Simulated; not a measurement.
# N2C8Bi4Cu2, PBEsol: a self-consistent calculation at fixed positions

Program: an electronic-structure code (development build), plane waves with its own PAW datasets. The cell is a known structure type with other elements put in, at an estimated volume. It was generated, and needn't be a real material. It carries a charge of +2 e.

## Input

Lengths are in Å, energies in eV and positions fractional. Keys for the starting density, mixing and convergence are left out.

```yaml
crystal:
  lattice:
    - [0.0, 6.79218268, 0.0]
    - [6.97543409, -3.39609185, 0.0]
    - [-2.06496607, 3.39609185, -8.0842498]
  atoms:
    - { symbol: "N", position: [0.8752, 0.8673, 0.1169] }
    - { symbol: "N", position: [0.1248, 0.1327, 0.8831] }
    - { symbol: C, position: [0.8544, 0.0025, 0.2937] }
    - { symbol: C, position: [0.1456, 0.9975, 0.7063] }
    - { symbol: C, position: [0.7609, 0.6536, 0.1318] }
    - { symbol: C, position: [0.2391, 0.3464, 0.8682] }
    - { symbol: C, position: [0.757, 0.8991, 0.0207] }
    - { symbol: C, position: [0.8786, 0.1009, 0.9793] }
    - { symbol: C, position: [0.243, 0.1009, 0.9793] }
    - { symbol: C, position: [0.1214, 0.8991, 0.0207] }
    - { symbol: Bi, position: [0.14941, 0.62488, 0.32606] }
    - { symbol: Bi, position: [0.85059, 0.37512, 0.67394] }
    - { symbol: Cu, position: [0.25464, 0.5, 0.5] }
    - { symbol: Cu, position: [0.74536, 0.5, 0.5] }
    - { symbol: Bi, position: [0.4556, 0.25361, 0.34241] }
    - { symbol: Bi, position: [0.5444, 0.74639, 0.65759] }
kpoints:
  mp_grid: { grid: [3, 3, 3], shift: [0.0, 0.0, 0.5] }
magnetization:
  spin_polarized: false
scf:
  occupations: { method: fermi_dirac }
  lower_state_search: "off"
hamiltonian:
  pseudopotentials: { kind: paw }
  xc: pbesol
total_charge: 2
basis:
  ecutwfc: 420
```

## Result

- Free energy: -64844.9699 eV per cell, -4052.8106 eV per atom (its zero depends on the PAW datasets)
- Energy extrapolated to zero smearing: -64844.7866 eV per cell
- Valence electrons: 138
- k-points at the start of the run: 10
- Spin: not polarised

Electrons near each atom are the smooth valence density's integral over a sphere (radii in Å: N 1.02, C 1.06, Bi 1.40, Cu 1.40). The spheres may overlap, only waves up to 11 Å⁻¹ are summed, and the values aren't ionic charges.

| Atom | Electrons |
|---|---|
| N 1 | 5.40 |
| N 2 | 5.40 |
| C 3 | 3.28 |
| C 4 | 3.28 |
| C 5 | 3.29 |
| C 6 | 3.29 |
| C 7 | 3.80 |
| C 8 | 3.80 |
| C 9 | 3.80 |
| C 10 | 3.80 |
| Bi 11 | 12.61 |
| Bi 12 | 12.61 |
| Cu 13 | 18.67 |
| Cu 14 | 18.67 |
| Bi 15 | 12.62 |
| Bi 16 | 12.62 |

Long-wave Fourier components of the smooth valence density, as the integral over the cell of the density times exp(-iG·r), in electrons:

| h k l | d, Å | Re | Im |
|---|---|---|---|
| 0 0 1 | 8.084 | -38.9 | 0.00 |
| 0 1 0 | 6.758 | -34.0 | 0.00 |
| 0 1 -1 | 5.962 | 50.0 | 0.00 |
| 1 0 0 | 5.902 | 5.80 | 0.00 |
| 1 -1 1 | 5.902 | 5.80 | 0.00 |
| 1 0 1 | 5.485 | 7.44 | 0.00 |
| 1 -1 0 | 5.485 | 7.44 | 0.00 |
| 0 1 1 | 4.650 | 54.8 | 0.00 |
| 1 0 -1 | 4.272 | 20.9 | 0.00 |
| 1 -1 2 | 4.272 | 20.9 | 0.00 |
| 0 0 2 | 4.042 | 19.7 | 0.00 |
| 0 1 -2 | 3.923 | -37.6 | 0.00 |
| 1 1 0 | 3.836 | -0.11 | 0.00 |
| 1 -2 1 | 3.836 | -0.11 | 0.00 |

This state isn't known to be the ground state.
